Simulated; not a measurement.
# Fe2PrGe2, a composed functional +U: a self-consistent calculation at fixed positions

Program: an electronic-structure code (development build), plane waves with its own PAW datasets. The cell is strained, with displaced atoms. It was generated, and needn't be a real material.

## Input

Lengths are in Å, energies in eV and positions fractional. Keys for the starting density, mixing and convergence are left out.

```yaml
crystal:
  lattice:
    - [0.002284, 4.047438, 0.026075]
    - [4.127864, 0.002284, 0.021938]
    - [2.036563, 1.990974, -5.594265]
  atoms:
    - { symbol: Fe, position: [0.821746, 0.250258, 0.513924] }
    - { symbol: Fe, position: [0.326365, 0.791024, 0.498925] }
    - { symbol: Pr, position: [0.954907, 0.957734, 0.057978] }
    - { symbol: Ge, position: [0.380354, 0.337632, 0.196331] }
    - { symbol: Ge, position: [0.61171, 0.58351, 0.732578] }
kpoints:
  mp_grid: { grid: [5, 5, 3], shift: [0.0, 0.0, 0.5] }
magnetization:
  spin_polarized: false
scf:
  occupations: { method: fermi_dirac }
hamiltonian:
  pseudopotentials: { kind: paw }
  xc: { exchange: r2scan, correlation: pbe }
  hubbard:
    projectors: all-electron-ortho-atomic
    sites: [{ species: Fe, l: d, u_eff: 5.45 }]
basis:
  ecutwfc: 500
```

## Result

- Free energy: -24512.1695 eV per cell, -4902.4339 eV per atom (its zero depends on the PAW datasets)
- Energy extrapolated to zero smearing: -24511.9975 eV per cell
- Valence electrons: 73
- k-points at the start of the run: 38
- Spin: not polarised

Electrons near each atom are the smooth valence density's integral over a sphere (radii in Å: Fe 1.40, Pr 1.40, Ge 1.40). The spheres may overlap, only waves up to 11 Å⁻¹ are summed, and the values aren't ionic charges.

| Atom | Electrons |
|---|---|
| Fe 1 | 15.54 |
| Fe 2 | 15.74 |
| Pr 3 | 10.39 |
| Ge 4 | 13.27 |
| Ge 5 | 13.40 |

Eigenvalues of the Hubbard occupation matrices (for one spin):

- Fe 1 3d: 0.10 0.36 0.94 0.96 0.97
- Fe 2 3d: 0.08 0.55 0.90 0.95 0.96

Long-wave Fourier components of the smooth valence density, as the integral over the cell of the density times exp(-iG·r), in electrons:

| h k l | d, Å | Re | Im |
|---|---|---|---|
| 0 0 1 | 5.618 | -16.8 | -1.79 |
| 0 1 0 | 3.888 | -4.77 | -2.31 |
| 0 1 1 | 3.861 | -9.84 | -8.28 |
| 1 0 0 | 3.823 | -9.64 | 1.82 |
| 1 0 1 | 3.793 | -9.15 | -4.18 |
| 1 1 1 | 2.891 | 3.77 | 23.3 |
| 1 -1 0 | 2.888 | 2.72 | 3.23 |
| 0 0 2 | 2.809 | 9.06 | -13.1 |
| 0 1 -1 | 2.788 | 11.6 | 3.51 |
| 1 0 -1 | 2.766 | 15.6 | 0.35 |
| 0 1 2 | 2.759 | 12.7 | 4.20 |
| 1 0 2 | 2.732 | 15.2 | 1.89 |
| 1 1 0 | 2.588 | 22.0 | -9.00 |
| 1 -1 -1 | 2.570 | 26.2 | -5.57 |

This state isn't known to be the ground state. Spin polarisation was switched off, and a magnetic state may lie much lower.
